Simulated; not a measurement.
# F6VCs2Tl, PBE: a self-consistent calculation at fixed positions

Program: an electronic-structure code (development build), plane waves with its own PAW datasets. The cell is a crystal's, with a point defect. It was generated, and needn't be a real material.

## Input

Lengths are in Å, energies in eV and positions fractional. Keys for the starting density, mixing and convergence are left out.

```yaml
crystal:
  lattice:
    - [-0.004171, 4.630513, 4.618861]
    - [4.642599, -0.011016, 4.625706]
    - [4.643769, 4.638528, -0.012186]
  atoms:
    - { symbol: F, position: [0.987932, 0.99789, 0.008501] }
    - { symbol: F, position: [0.791518, 0.214925, 0.2001] }
    - { symbol: F, position: [0.217967, 0.777586, 0.218267] }
    - { symbol: F, position: [0.218764, 0.784936, 0.796881] }
    - { symbol: F, position: [0.779196, 0.218053, 0.795882] }
    - { symbol: V, position: [0.20981, 0.212172, 0.784936] }
    - { symbol: F, position: [0.790765, 0.786439, 0.217041] }
    - { symbol: Cs, position: [0.223925, 0.271992, 0.251556] }
    - { symbol: Cs, position: [0.767229, 0.744277, 0.7328] }
    - { symbol: Tl, position: [0.507776, 0.506796, 0.489099] }
kpoints:
  mp_grid: { grid: [4, 4, 4], shift: [0.5, 0.5, 0.0] }
magnetization:
  spin_polarized: false
scf:
  occupations: { method: fermi_dirac }
  lower_state_search: "off"
hamiltonian:
  pseudopotentials: { kind: paw }
  xc: pbe
basis:
  ecutwfc: 420
```

## Result

- Free energy: -30541.6396 eV per cell, -3054.1640 eV per atom (its zero depends on the PAW datasets)
- Energy extrapolated to zero smearing: -30541.4306 eV per cell
- Valence electrons: 86
- k-points at the start of the run: 32
- Spin: not polarised

Electrons near each atom are the smooth valence density's integral over a sphere (radii in Å: F 0.96, V 1.40, Cs 1.40, Tl 1.40). The spheres may overlap, only waves up to 11 Å⁻¹ are summed, and the values aren't ionic charges.

| Atom | Electrons |
|---|---|
| F 1 | 6.54 |
| F 2 | 6.59 |
| F 3 | 6.60 |
| F 4 | 6.59 |
| F 5 | 6.59 |
| V 6 | 11.66 |
| F 7 | 6.59 |
| Cs 8 | 6.68 |
| Cs 9 | 6.68 |
| Tl 10 | 11.13 |

Long-wave Fourier components of the smooth valence density, as its integral over the cell times exp(-iG·r), in electrons:

| h k l | d, Å | Re | Im |
|---|---|---|---|
| 0 0 1 | 5.364 | 6.29 | 2.89 |
| 0 1 0 | 5.362 | 4.46 | -3.42 |
| 1 0 0 | 5.351 | 7.68 | -3.11 |
| 1 1 1 | 5.345 | 8.08 | -3.72 |
| 0 1 1 | 4.645 | 23.6 | -0.44 |
| 1 0 1 | 4.640 | 22.9 | -0.35 |
| 1 1 0 | 4.628 | 16.1 | -1.87 |
| 1 -1 0 | 3.284 | 13.4 | 1.20 |
| 0 1 -1 | 3.284 | 7.92 | -3.16 |
| 1 1 2 | 3.282 | 14.9 | 1.61 |
| 1 0 -1 | 3.281 | 8.48 | -0.59 |
| 1 2 1 | 3.277 | 8.79 | -1.59 |
| 2 1 1 | 3.270 | 8.38 | -1.40 |
| 0 1 2 | 2.801 | -2.42 | 1.23 |

This state isn't known to be the ground state.
